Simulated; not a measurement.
# YbB6, PBE: a self-consistent calculation at fixed positions

Program: an electronic-structure code (development build), plane waves with its own PAW datasets. The cell matches entry 2311005 of the Crystallography Open Database, at 0.967 times its volume per atom.

## Input

Lengths are in Å, energies in eV and positions fractional. Keys for the starting density, mixing and convergence are left out.

```yaml
crystal:
  lattice:
    - [4.09844921, 0.0, 0.0]
    - [0.0, 4.09844921, 0.0]
    - [0.0, 0.0, 4.09844921]
  atoms:
    - { symbol: Yb, position: [0.0, 0.0, 0.0] }
    - { symbol: B, position: [0.207, 0.5, 0.5] }
    - { symbol: B, position: [0.5, 0.207, 0.5] }
    - { symbol: B, position: [0.793, 0.5, 0.5] }
    - { symbol: B, position: [0.5, 0.793, 0.5] }
    - { symbol: B, position: [0.5, 0.5, 0.207] }
    - { symbol: B, position: [0.5, 0.5, 0.793] }
kpoints:
  mp_grid: { grid: [5, 5, 5], shift: [0.0, 0.0, 0.0] }
magnetization:
  spin_polarized: true
scf:
  occupations: { method: fermi_dirac }
hamiltonian:
  pseudopotentials: { kind: paw }
  xc: pbe
basis:
  ecutwfc: 420
```

## Result

- Free energy: -14733.2335 eV per cell, -2104.7476 eV per atom (its zero depends on the PAW datasets)
- Energy extrapolated to zero smearing: -14733.2002 eV per cell
- Valence electrons: 42
- k-points at the start of the run: 10
- Spin: collinear, with every site's spin moment under 0.01 μB

Electrons near each atom are the smooth valence density's integral over a sphere (radii in Å: Yb 1.40, B 1.15). The spheres may overlap, only waves up to 11 Å⁻¹ are summed, and the values aren't ionic charges.

| Atom | Electrons |
|---|---|
| Yb 1 | 21.95 |
| B 2 | 3.74 |
| B 3 | 3.74 |
| B 4 | 3.74 |
| B 5 | 3.74 |
| B 6 | 3.74 |
| B 7 | 3.74 |

Long-wave Fourier components of the smooth valence density, as its integral over the cell times exp(-iG·r), in electrons:

| h k l | d, Å | Re | Im |
|---|---|---|---|
| 0 0 1 | 4.098 | 12.0 | 0.00 |
| 0 1 0 | 4.098 | 12.0 | 0.00 |
| 1 0 0 | 4.098 | 12.0 | 0.00 |
| 0 1 1 | 2.898 | 17.4 | 0.00 |
| 0 1 -1 | 2.898 | 17.4 | 0.00 |
| 1 0 1 | 2.898 | 17.4 | 0.00 |
| 1 0 -1 | 2.898 | 17.4 | 0.00 |
| 1 1 0 | 2.898 | 17.4 | 0.00 |
| 1 -1 0 | 2.898 | 17.4 | 0.00 |
| 1 1 1 | 2.366 | 15.5 | 0.00 |
| 1 1 -1 | 2.366 | 15.5 | 0.00 |
| 1 -1 1 | 2.366 | 15.5 | 0.00 |
| 1 -1 -1 | 2.366 | 15.5 | 0.00 |
| 0 0 2 | 2.049 | 13.6 | 0.00 |

This state isn't known to be the ground state.
